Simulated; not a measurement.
# Nb3Ge6, a composed functional +U: a self-consistent calculation at fixed positions

Program: an electronic-structure code (development build), plane waves with its own PAW datasets. The cell is a slab in vacuum. It was generated, and needn't be a real material.

## Input

Lengths are in Å, energies in eV and positions fractional. Keys for the starting density, mixing and convergence are left out.

```yaml
crystal:
  lattice:
    - [6.806964, 0.0, 0.0]
    - [0.105713, -5.177663, 0.0]
    - [0.0, 0.0, 20.64774583]
  atoms:
    - { symbol: Nb, position: [0.53003, 0.929576, 0.54089199], spin: 1.0 }
    - { symbol: Nb, position: [0.896182, 0.287891, 0.54921294], spin: -1.0 }
    - { symbol: Nb, position: [0.182948, 0.647638, 0.45363025], spin: 1.0 }
    - { symbol: Ge, position: [0.484266, 0.347006, 0.4738684] }
    - { symbol: Ge, position: [0.819858, 0.380368, 0.41347581] }
    - { symbol: Ge, position: [0.182423, 0.617823, 0.58833279] }
    - { symbol: Ge, position: [0.497672, 0.927563, 0.41166721] }
    - { symbol: Ge, position: [0.808679, 0.845594, 0.47246154] }
    - { symbol: Ge, position: [0.191753, 0.167836, 0.49733441] }
kpoints:
  mp_grid: { grid: [3, 4, 1], shift: [0.5, 0.5, 0.0] }
magnetization:
  spin_polarized: true
scf:
  occupations: { method: fermi_dirac }
hamiltonian:
  pseudopotentials: { kind: paw }
  xc:
    exchange: { pbe: { weight: 1.0, kappa: 0.937, mu: 0.1429 } }
    correlation: lda
  hubbard:
    projectors: all-electron-ortho-atomic
    sites: [{ species: Nb, l: d, u: 2.73, j: 0.79 }]
efield:
  axis: 3
  dipole_correction: true
basis:
  ecutwfc: 420
```

## Result

- Free energy: -39392.6198 eV per cell, -4376.9578 eV per atom (its zero depends on the PAW datasets)
- Energy extrapolated to zero smearing: -39392.5290 eV per cell
- Valence electrons: 123
- k-points at the start of the run: 6
- Spin: collinear
- Total spin moment of the cell: about 1.4 μB

Electrons near each atom are the smooth valence density's integral over a sphere (radii in Å: Nb 1.40, Ge 1.40). The spheres may overlap, only waves up to 11 Å⁻¹ are summed, and the values aren't ionic charges. The spin moments are the program's own, from other spheres that don't overlap.

| Atom | Electrons | Spin moment, μB |
|---|---|---|
| Nb 1 | 11.39 | 0.19 |
| Nb 2 | 11.27 | -0.20 |
| Nb 3 | 11.34 | 0.88 |
| Ge 4 | 13.33 | -0.01 |
| Ge 5 | 12.74 | 0.03 |
| Ge 6 | 12.70 | -0.01 |
| Ge 7 | 12.99 | 0.01 |
| Ge 8 | 13.21 | 0.00 |
| Ge 9 | 13.43 | 0.00 |

Long-wave Fourier components of the smooth valence density, as the integral over the cell of the density times exp(-iG·r), in electrons:

| h k l | d, Å | Re | Im |
|---|---|---|---|
| 0 0 1 | 20.648 | -113 | -8.60 |
| 0 0 2 | 10.324 | 87.8 | 15.0 |
| 0 0 3 | 6.883 | -54.3 | -17.7 |
| 1 0 0 | 6.806 | -3.16 | -2.98 |
| 1 0 1 | 6.463 | 11.2 | 9.50 |
| 1 0 -1 | 6.463 | -5.29 | -3.63 |
| 1 0 2 | 5.682 | -15.5 | -13.7 |
| 1 0 -2 | 5.682 | 10.7 | 7.95 |
| 0 1 0 | 5.178 | -0.31 | -2.60 |
| 0 0 4 | 5.162 | 22.5 | 16.9 |
| 0 1 1 | 5.022 | -2.41 | 0.70 |
| 0 1 -1 | 5.022 | 0.96 | 6.23 |
| 1 0 3 | 4.839 | 14.5 | 14.4 |
| 1 0 -3 | 4.839 | -11.1 | -8.49 |

This state isn't known to be the ground state.
